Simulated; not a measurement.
# RbTmIn2, PBE: a self-consistent calculation at fixed positions

Program: an electronic-structure code (development build), plane waves with its own PAW datasets. The cell is disordered. It was generated, and needn't be a real material.

## Input

Lengths are in Å, energies in eV and positions fractional. Keys for the starting density, mixing and convergence are left out.

```yaml
crystal:
  lattice:
    - [4.058949, -0.980826, -0.020126]
    - [0.980985, 5.028895, -0.089273]
    - [-0.210399, 0.480903, 5.207658]
  atoms:
    - { symbol: Rb, position: [0.618348, 0.203911, 0.909507] }
    - { symbol: Tm, position: [0.096856, 0.327755, 0.420571] }
    - { symbol: In, position: [0.054664, 0.716557, 0.898435] }
    - { symbol: In, position: [0.599869, 0.687849, 0.237971] }
kpoints:
  mp_grid: { grid: [4, 4, 4], shift: [0.0, 0.0, 0.0] }
magnetization:
  spin_polarized: false
scf:
  occupations: { method: fermi_dirac }
  lower_state_search: "off"
hamiltonian:
  pseudopotentials: { kind: paw }
  xc: pbe
basis:
  ecutwfc: 420
```

## Result

- Free energy: -27372.2298 eV per cell, -6843.0574 eV per atom (its zero depends on the PAW datasets)
- Energy extrapolated to zero smearing: -27372.0272 eV per cell
- Valence electrons: 58
- k-points at the start of the run: 36
- Spin: not polarised

Electrons near each atom are the smooth valence density's integral over a sphere (radii in Å: Rb 1.40, Tm 1.40, In 1.40). The spheres may overlap, only waves up to 11 Å⁻¹ are summed, and the values aren't ionic charges.

| Atom | Electrons |
|---|---|
| Rb 1 | 7.64 |
| Tm 2 | 20.93 |
| In 3 | 11.62 |
| In 4 | 11.67 |

Long-wave Fourier components of the smooth valence density, as its integral over the cell times exp(-iG·r), in electrons:

| h k l | d, Å | Re | Im |
|---|---|---|---|
| 0 0 1 | 5.213 | -2.43 | -10.1 |
| 0 1 0 | 5.109 | -13.6 | -3.53 |
| 1 0 0 | 4.163 | 12.1 | -4.22 |
| 0 1 1 | 3.768 | 5.09 | 24.2 |
| 0 1 -1 | 3.540 | 8.41 | 9.74 |
| 1 0 -1 | 3.357 | -9.42 | 6.27 |
| 1 -1 0 | 3.293 | 0.66 | 11.4 |
| 1 1 0 | 3.166 | -13.3 | -3.28 |
| 1 0 1 | 3.158 | -8.76 | 11.5 |
| 1 -1 -1 | 2.905 | -23.0 | -8.68 |
| 1 1 -1 | 2.717 | 29.1 | 4.37 |
| 1 1 1 | 2.695 | -2.11 | 22.8 |
| 1 -1 1 | 2.678 | 8.34 | -29.0 |
| 0 0 2 | 2.606 | 4.68 | 20.6 |

This state isn't known to be the ground state.
